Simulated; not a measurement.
# Na3SO4F, PBE: a self-consistent calculation at fixed positions

Program: an electronic-structure code (development build), plane waves with its own PAW datasets. The cell is a slab in vacuum. It was generated, and needn't be a real material.

## Input

Lengths are in Å, energies in eV and positions fractional. Keys for the starting density, mixing and convergence are left out.

```yaml
crystal:
  lattice:
    - [4.739599, 0.0, 0.0]
    - [-0.191951, -4.590011, 0.0]
    - [0.0, 0.0, 13.822797]
  atoms:
    - { symbol: Na, position: [0.50106, 0.484684, 0.058512] }
    - { symbol: Na, position: [0.475326, 0.995037, 0.224871] }
    - { symbol: Na, position: [0.966261, 0.481678, 0.224455] }
    - { symbol: S, position: [0.490747, 0.456698, 0.223187] }
    - { symbol: O, position: [0.305991, 0.291644, 0.155313] }
    - { symbol: O, position: [0.646387, 0.643368, 0.168367] }
    - { symbol: O, position: [0.631558, 0.294942, 0.285315] }
    - { symbol: O, position: [0.29143, 0.628463, 0.282109] }
    - { symbol: F, position: [0.002732, 0.019247, 0.052904] }
kpoints:
  mp_grid: { grid: [4, 4, 1], shift: [0.5, 0.5, 0.0] }
magnetization:
  spin_polarized: false
scf:
  occupations: { method: fermi_dirac }
  lower_state_search: "off"
hamiltonian:
  pseudopotentials: { kind: paw }
  xc: pbe
basis:
  ecutwfc: 420
```

## Result

- Free energy: -8432.5771 eV per cell, -936.9530 eV per atom (its zero depends on the PAW datasets)
- Energy extrapolated to zero smearing: -8432.5771 eV per cell
- Valence electrons: 64
- k-points at the start of the run: 8
- Spin: not polarised

Electrons near each atom are the smooth valence density's integral over a sphere (radii in Å: Na 1.40, S 1.32, O 0.95, F 0.96). The spheres may overlap, only waves up to 11 Å⁻¹ are summed, and the values aren't ionic charges.

| Atom | Electrons |
|---|---|
| Na 1 | 9.36 |
| Na 2 | 10.19 |
| Na 3 | 9.80 |
| S 4 | 12.14 |
| O 5 | 6.10 |
| O 6 | 6.32 |
| O 7 | 6.29 |
| O 8 | 6.04 |
| F 9 | 6.62 |

Long-wave Fourier components of the smooth valence density, as its integral over the cell times exp(-iG·r), in electrons:

| h k l | d, Å | Re | Im |
|---|---|---|---|
| 0 0 1 | 13.823 | 22.3 | -50.0 |
| 0 0 2 | 6.911 | -24.3 | -22.1 |
| 1 0 0 | 4.736 | -15.2 | -2.02 |
| 0 0 3 | 4.608 | -6.20 | 12.3 |
| 0 1 0 | 4.590 | -14.6 | -5.42 |
| 1 0 1 | 4.480 | -4.49 | 13.1 |
| 1 0 -1 | 4.480 | -1.26 | -14.2 |
| 0 1 1 | 4.356 | -6.56 | 11.0 |
| 0 1 -1 | 4.356 | 1.27 | -15.4 |
| 1 0 2 | 3.906 | 8.95 | 5.07 |
| 1 0 -2 | 3.906 | 10.1 | -3.75 |
| 0 1 2 | 3.824 | 7.29 | 5.07 |
| 0 1 -2 | 3.824 | 11.2 | -2.95 |
| 0 0 4 | 3.456 | 16.3 | -2.18 |

This state isn't known to be the ground state.
